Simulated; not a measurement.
# P2Ni2Eu, PBE: a self-consistent calculation at fixed positions

Program: an electronic-structure code (development build), plane waves with its own PAW datasets. The cell is strained, with displaced atoms. It was generated, and needn't be a real material.

## Input

Lengths are in Å, energies in eV and positions fractional. Keys for the starting density, mixing and convergence are left out.

```yaml
crystal:
  lattice:
    - [-0.019812, 4.020237, -0.033396]
    - [4.015575, -0.019812, 0.001133]
    - [1.996519, 2.040364, -4.855055]
  atoms:
    - { symbol: P, position: [0.364842, 0.395566, 0.256781] }
    - { symbol: P, position: [0.643557, 0.615952, 0.7613] }
    - { symbol: Ni, position: [0.750214, 0.24041, 0.505733] }
    - { symbol: Ni, position: [0.256063, 0.741483, 0.512559] }
    - { symbol: Eu, position: [0.00667, 0.987761, 0.018946] }
kpoints:
  mp_grid: { grid: [5, 5, 4], shift: [0.5, 0.0, 0.5] }
magnetization:
  spin_polarized: true
scf:
  occupations: { method: fermi_dirac, width: 0.08 }
hamiltonian:
  pseudopotentials: { kind: paw }
  xc: pbe
basis:
  ecutwfc: 420
```

## Result

- Free energy: -21961.7945 eV per cell, -4392.3589 eV per atom (its zero depends on the PAW datasets)
- Energy extrapolated to zero smearing: -21961.7443 eV per cell
- Valence electrons: 63
- k-points at the start of the run: 50
- Spin: collinear
- Total spin moment of the cell: about 6.6 μB

Electrons near each atom are the smooth valence density's integral over a sphere (radii in Å: P 1.39, Ni 1.38, Eu 1.40). The spheres may overlap, only waves up to 11 Å⁻¹ are summed, and the values aren't ionic charges. The spin moments are the program's own, from other spheres that don't overlap.

| Atom | Electrons | Spin moment, μB |
|---|---|---|
| P 1 | 4.81 | -0.02 |
| P 2 | 4.77 | -0.02 |
| Ni 3 | 17.81 | -0.05 |
| Ni 4 | 17.82 | -0.05 |
| Eu 5 | 14.86 | 6.55 |

Long-wave Fourier components of the smooth valence density, as the integral over the cell of the density times exp(-iG·r), in electrons:

| h k l | d, Å | Re | Im |
|---|---|---|---|
| 0 0 1 | 4.838 | -18.7 | 0.26 |
| 1 0 1 | 3.734 | 8.52 | -1.60 |
| 0 1 0 | 3.709 | 7.56 | 1.03 |
| 0 1 1 | 3.708 | 7.38 | -0.17 |
| 1 0 0 | 3.691 | 7.60 | -0.39 |
| 1 -1 0 | 2.855 | -14.3 | 0.99 |
| 1 1 1 | 2.827 | -14.3 | -0.61 |
| 1 0 2 | 2.536 | 7.72 | -2.25 |
| 0 1 -1 | 2.515 | 9.75 | 1.65 |
| 0 1 2 | 2.514 | 10.8 | -1.61 |
| 1 0 -1 | 2.496 | 9.53 | 0.66 |
| 1 -1 1 | 2.472 | 32.4 | -5.16 |
| 1 1 2 | 2.453 | 32.0 | -3.47 |
| 1 -1 -1 | 2.446 | 31.8 | -0.50 |

This state isn't known to be the ground state.
